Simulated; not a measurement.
# Al8Cl8, r2SCAN: a self-consistent calculation at fixed positions

Program: an electronic-structure code (development build), plane waves with its own PAW datasets. The cell is a known structure type with other elements put in, then strained and with its atoms displaced. It was generated, and needn't be a real material.

## Input

Lengths are in Å, energies in eV and positions fractional. Keys for the starting density, mixing and convergence are left out.

```yaml
crystal:
  lattice:
    - [5.012092, 5.0956, 0.036814]
    - [4.945842, -5.029894, 0.073545]
    - [1.645233, 0.034931, -6.434331]
  atoms:
    - { symbol: Al, position: [0.404678, 0.003484, 0.764291] }
    - { symbol: Al, position: [0.994362, 0.601734, 0.74014] }
    - { symbol: Al, position: [0.592571, 0.014884, 0.230718] }
    - { symbol: Al, position: [0.986414, 0.385518, 0.258727] }
    - { symbol: Al, position: [0.984967, 0.981175, 0.74424] }
    - { symbol: Al, position: [0.008948, 0.011873, 0.226833] }
    - { symbol: Al, position: [0.408176, 0.59466, 0.764389] }
    - { symbol: Al, position: [0.589303, 0.433629, 0.227913] }
    - { symbol: Cl, position: [0.228672, 0.044813, 0.589911] }
    - { symbol: Cl, position: [0.959605, 0.763727, 0.920453] }
    - { symbol: Cl, position: [0.757637, 0.960812, 0.414869] }
    - { symbol: Cl, position: [0.046185, 0.236276, 0.085619] }
    - { symbol: Cl, position: [0.380737, 0.767769, 0.933566] }
    - { symbol: Cl, position: [0.227371, 0.656653, 0.563497] }
    - { symbol: Cl, position: [0.644971, 0.24826, 0.056829] }
    - { symbol: Cl, position: [0.756217, 0.331192, 0.441452] }
kpoints:
  mp_grid: { grid: [3, 3, 3], shift: [0.5, 0.0, 0.5] }
magnetization:
  spin_polarized: false
scf:
  occupations: { method: gaussian, width: 0.0602 }
  lower_state_search: "off"
hamiltonian:
  pseudopotentials: { kind: paw }
  xc: r2scan
basis:
  ecutwfc: 500
```

## Result

- Free energy: -12958.4986 eV per cell, -809.9062 eV per atom (its zero depends on the PAW datasets)
- Energy extrapolated to zero smearing: -12958.4880 eV per cell
- Valence electrons: 80
- k-points at the start of the run: 14
- Spin: not polarised

Electrons near each atom are the smooth valence density's integral over a sphere (radii in Å: Al 1.40, Cl 1.28). The spheres may overlap, only waves up to 11 Å⁻¹ are summed, and the values aren't ionic charges.

| Atom | Electrons |
|---|---|
| Al 1 | 3.57 |
| Al 2 | 3.78 |
| Al 3 | 3.58 |
| Al 4 | 4.06 |
| Al 5 | 3.84 |
| Al 6 | 3.74 |
| Al 7 | 3.36 |
| Al 8 | 3.03 |
| Cl 9 | 6.73 |
| Cl 10 | 6.85 |
| Cl 11 | 6.68 |
| Cl 12 | 6.94 |
| Cl 13 | 6.77 |
| Cl 14 | 6.65 |
| Cl 15 | 6.73 |
| Cl 16 | 6.65 |

Long-wave Fourier components of the smooth valence density, as its integral over the cell times exp(-iG·r), in electrons:

| h k l | d, Å | Re | Im |
|---|---|---|---|
| 1 0 0 | 7.033 | 7.11 | 0.89 |
| 0 1 0 | 6.957 | 8.54 | -0.46 |
| 0 0 1 | 6.452 | 1.05 | 0.47 |
| 1 0 1 | 5.240 | 14.5 | 0.24 |
| 0 1 1 | 5.176 | -17.3 | 0.44 |
| 1 -1 0 | 5.062 | -11.2 | 0.11 |
| 1 1 0 | 4.837 | 13.4 | -0.42 |
| 1 1 1 | 4.403 | -1.04 | -1.55 |
| 0 1 -1 | 4.383 | 11.9 | 0.07 |
| 1 0 -1 | 4.383 | -13.0 | 0.34 |
| 1 -1 1 | 3.997 | 7.17 | -0.24 |
| 1 -1 -1 | 3.968 | -4.58 | 0.00 |
| 2 0 0 | 3.517 | -5.09 | -1.36 |
| 1 1 -1 | 3.493 | -0.68 | -0.98 |

This state isn't known to be the ground state.
